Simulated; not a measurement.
# IrSn2, LDA with spin-orbit coupling: a self-consistent calculation at fixed positions

Program: an electronic-structure code (development build), plane waves with its own PAW datasets. The cell matches entry 9009019 of the Crystallography Open Database, at 0.994 times its volume per atom.

## Input

Lengths are in Å, energies in eV and positions fractional. Keys for the starting density, mixing and convergence are left out.

```yaml
crystal:
  lattice:
    - [0.0, 3.16269616, 3.16269616]
    - [3.16269616, 0.0, 3.16269616]
    - [3.16269616, 3.16269616, 0.0]
  atoms:
    - { symbol: Ir, position: [0.0, 0.0, 0.0], spin: 1, spin_axis: [0.70711, 0.70711, 0.0] }
    - { symbol: Sn, position: [0.25, 0.25, 0.25] }
    - { symbol: Sn, position: [0.75, 0.75, 0.75] }
kpoints:
  mp_grid: { grid: [5, 5, 5], shift: [0.0, 0.0, 0.0] }
magnetization:
  noncollinear: true
  spin_orbit: true
scf:
  occupations: { method: fermi_dirac }
hamiltonian:
  pseudopotentials: { kind: paw_fr }
  xc: lda
basis:
  ecutwfc: 420
```

## Result

- Free energy: -23458.0501 eV per cell, -7819.3500 eV per atom (its zero depends on the PAW datasets)
- Energy extrapolated to zero smearing: -23458.0172 eV per cell
- Valence electrons: 45
- k-points at the start of the run: 27
- Spin: spinor wavefunctions, with every site's spin moment under 0.01 μB

Electrons near each atom are the smooth valence density's integral over a sphere (radii in Å: Ir 1.40, Sn 1.40). The spheres may overlap, only waves up to 11 Å⁻¹ are summed, and the values aren't ionic charges.

| Atom | Electrons |
|---|---|
| Ir 1 | 16.16 |
| Sn 2 | 12.41 |
| Sn 3 | 12.41 |

Long-wave Fourier components of the smooth valence density, as its integral over the cell times exp(-iG·r), in electrons:

| h k l | d, Å | Re | Im |
|---|---|---|---|
| 0 0 1 | 3.652 | 11.8 | 0.00 |
| 0 1 0 | 3.652 | 11.8 | 0.00 |
| 1 0 0 | 3.652 | 11.8 | 0.00 |
| 1 1 1 | 3.652 | 11.8 | 0.00 |
| 0 1 1 | 3.163 | -6.52 | 0.00 |
| 1 0 1 | 3.163 | -6.52 | 0.00 |
| 1 1 0 | 3.163 | -6.52 | 0.00 |
| 0 1 -1 | 2.236 | 18.8 | 0.00 |
| 1 0 -1 | 2.236 | 18.8 | 0.00 |
| 1 1 2 | 2.236 | 18.8 | 0.00 |
| 1 2 1 | 2.236 | 18.8 | 0.00 |
| 1 -1 0 | 2.236 | 18.8 | 0.00 |
| 2 1 1 | 2.236 | 18.8 | 0.00 |
| 1 1 -1 | 1.907 | 5.09 | 0.00 |

This state isn't known to be the ground state.
